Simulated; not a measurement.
# Na4C2O6, r2SCAN: a self-consistent calculation at fixed positions

Program: an electronic-structure code (development build), plane waves with its own PAW datasets. The cell is a slab in vacuum. It was generated, and needn't be a real material.

## Input

Lengths are in Å, energies in eV and positions fractional. Keys for the starting density, mixing and convergence are left out.

```yaml
crystal:
  lattice:
    - [5.193091, 0.0, 0.0]
    - [2.450901, -4.473209, 0.0]
    - [0.0, 0.0, 13.942415]
  atoms:
    - { symbol: Na, position: [0.981794, 0.015865, 0.037581] }
    - { symbol: Na, position: [0.063154, 0.061204, 0.248152] }
    - { symbol: Na, position: [0.677035, 0.749106, 0.137032] }
    - { symbol: Na, position: [0.379077, 0.460581, 0.34951] }
    - { symbol: C, position: [0.729419, 0.768382, 0.354693] }
    - { symbol: C, position: [0.352505, 0.364916, 0.139711] }
    - { symbol: O, position: [0.866797, 0.493237, 0.343825] }
    - { symbol: O, position: [0.643927, 0.228176, 0.161594] }
    - { symbol: O, position: [0.239266, 0.66451, 0.1601] }
    - { symbol: O, position: [0.433243, 0.934524, 0.343982] }
    - { symbol: O, position: [0.841074, 0.940365, 0.387202] }
    - { symbol: O, position: [0.230249, 0.245856, 0.109028] }
kpoints:
  mp_grid: { grid: [4, 4, 1], shift: [0.5, 0.5, 0.0] }
magnetization:
  spin_polarized: false
scf:
  occupations: { method: fermi_dirac, width: 0.0595 }
  lower_state_search: "off"
hamiltonian:
  pseudopotentials: { kind: paw }
  xc: r2scan
basis:
  ecutwfc: 500
```

## Result

- Free energy: -9871.8607 eV per cell, -822.6551 eV per atom (its zero depends on the PAW datasets)
- Energy extrapolated to zero smearing: -9871.8405 eV per cell
- Valence electrons: 80
- k-points at the start of the run: 8
- Spin: not polarised

Electrons near each atom are the smooth valence density's integral over a sphere (radii in Å: Na 1.40, C 1.06, O 0.95). The spheres may overlap, only waves up to 11 Å⁻¹ are summed, and the values aren't ionic charges.

| Atom | Electrons |
|---|---|
| Na 1 | 8.28 |
| Na 2 | 8.55 |
| Na 3 | 8.25 |
| Na 4 | 8.20 |
| C 5 | 5.71 |
| C 6 | 6.02 |
| O 7 | 6.01 |
| O 8 | 5.90 |
| O 9 | 5.88 |
| O 10 | 5.85 |
| O 11 | 5.83 |
| O 12 | 6.19 |

Long-wave Fourier components of the smooth valence density, as its integral over the cell times exp(-iG·r), in electrons:

| h k l | d, Å | Re | Im |
|---|---|---|---|
| 0 0 1 | 13.942 | 8.79 | -58.4 |
| 0 0 2 | 6.971 | -13.8 | -3.96 |
| 0 0 3 | 4.647 | 6.55 | -19.1 |
| 1 0 0 | 4.554 | 2.99 | -0.13 |
| 0 1 0 | 4.473 | 8.51 | 0.56 |
| 1 1 0 | 4.427 | 3.85 | 3.70 |
| 1 0 1 | 4.329 | 3.72 | -2.97 |
| 1 0 -1 | 4.329 | 6.09 | -5.01 |
| 0 1 1 | 4.259 | 6.22 | -7.74 |
| 0 1 -1 | 4.259 | 4.93 | -1.65 |
| 1 1 1 | 4.220 | 6.53 | -1.81 |
| 1 1 -1 | 4.220 | 3.90 | 0.69 |
| 1 0 2 | 3.813 | -0.05 | 2.54 |
| 1 0 -2 | 3.813 | 9.10 | 3.80 |

This state isn't known to be the ground state.
